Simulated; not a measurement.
# Cd2P2S6, r2SCAN: a self-consistent calculation at fixed positions

Program: an electronic-structure code (development build), plane waves with its own PAW datasets. The cell is strained, with displaced atoms. It was generated, and needn't be a real material.

## Input

Lengths are in Å, energies in eV and positions fractional. Keys for the starting density, mixing and convergence are left out.

```yaml
crystal:
  lattice:
    - [3.109921, 5.376429, -0.002261]
    - [-3.102961, 5.37241, -0.010578]
    - [-3.096599, 1.781723, 6.461106]
  atoms:
    - { symbol: Cd, position: [0.330669, 0.322271, 0.993706] }
    - { symbol: Cd, position: [0.671725, 0.669245, 0.010763] }
    - { symbol: P, position: [0.059257, 0.880787, 0.16321] }
    - { symbol: P, position: [0.937764, 0.118358, 0.819081] }
    - { symbol: S, position: [0.76384, 0.127982, 0.253667] }
    - { symbol: S, position: [0.083174, 0.526987, 0.250997] }
    - { symbol: S, position: [0.38636, 0.845584, 0.258461] }
    - { symbol: S, position: [0.228319, 0.865439, 0.742833] }
    - { symbol: S, position: [0.900124, 0.502254, 0.733104] }
    - { symbol: S, position: [0.616587, 0.146676, 0.741103] }
kpoints:
  mp_grid: { grid: [4, 4, 3], shift: [0.5, 0.5, 0.0] }
magnetization:
  spin_polarized: false
scf:
  occupations: { method: fermi_dirac }
  lower_state_search: "off"
hamiltonian:
  pseudopotentials: { kind: paw }
  xc: r2scan
basis:
  ecutwfc: 500
```

## Result

- Free energy: -23494.6658 eV per cell, -2349.4666 eV per atom (its zero depends on the PAW datasets)
- Energy extrapolated to zero smearing: -23494.6658 eV per cell
- Valence electrons: 86
- k-points at the start of the run: 24
- Spin: not polarised

Electrons near each atom are the smooth valence density's integral over a sphere (radii in Å: Cd 1.40, P 1.39, S 1.32). The spheres may overlap, only waves up to 11 Å⁻¹ are summed, and the values aren't ionic charges.

| Atom | Electrons |
|---|---|
| Cd 1 | 18.64 |
| Cd 2 | 18.64 |
| P 3 | 5.66 |
| P 4 | 5.61 |
| S 5 | 5.43 |
| S 6 | 5.58 |
| S 7 | 5.48 |
| S 8 | 5.50 |
| S 9 | 5.40 |
| S 10 | 5.53 |

Long-wave Fourier components of the smooth valence density, as the integral over the cell of the density times exp(-iG·r), in electrons:

| h k l | d, Å | Re | Im |
|---|---|---|---|
| 0 0 1 | 6.467 | 38.1 | -0.33 |
| 1 0 0 | 5.188 | -8.25 | 0.68 |
| 1 1 0 | 5.183 | -11.7 | 0.36 |
| 0 1 1 | 5.176 | -6.40 | 0.09 |
| 0 1 0 | 4.709 | -8.40 | 0.64 |
| 1 0 -1 | 4.704 | -11.0 | -0.50 |
| 1 1 1 | 4.696 | -13.4 | 0.40 |
| 1 0 1 | 3.605 | -13.8 | 0.20 |
| 1 1 -1 | 3.605 | -15.9 | -0.24 |
| 0 1 2 | 3.595 | -12.2 | -0.15 |
| 0 0 2 | 3.234 | 8.60 | -1.75 |
| 0 1 -1 | 3.152 | -15.8 | -0.59 |
| 1 0 -2 | 3.146 | -18.0 | -0.09 |
| 1 1 2 | 3.143 | -19.2 | 0.00 |

This state isn't known to be the ground state.
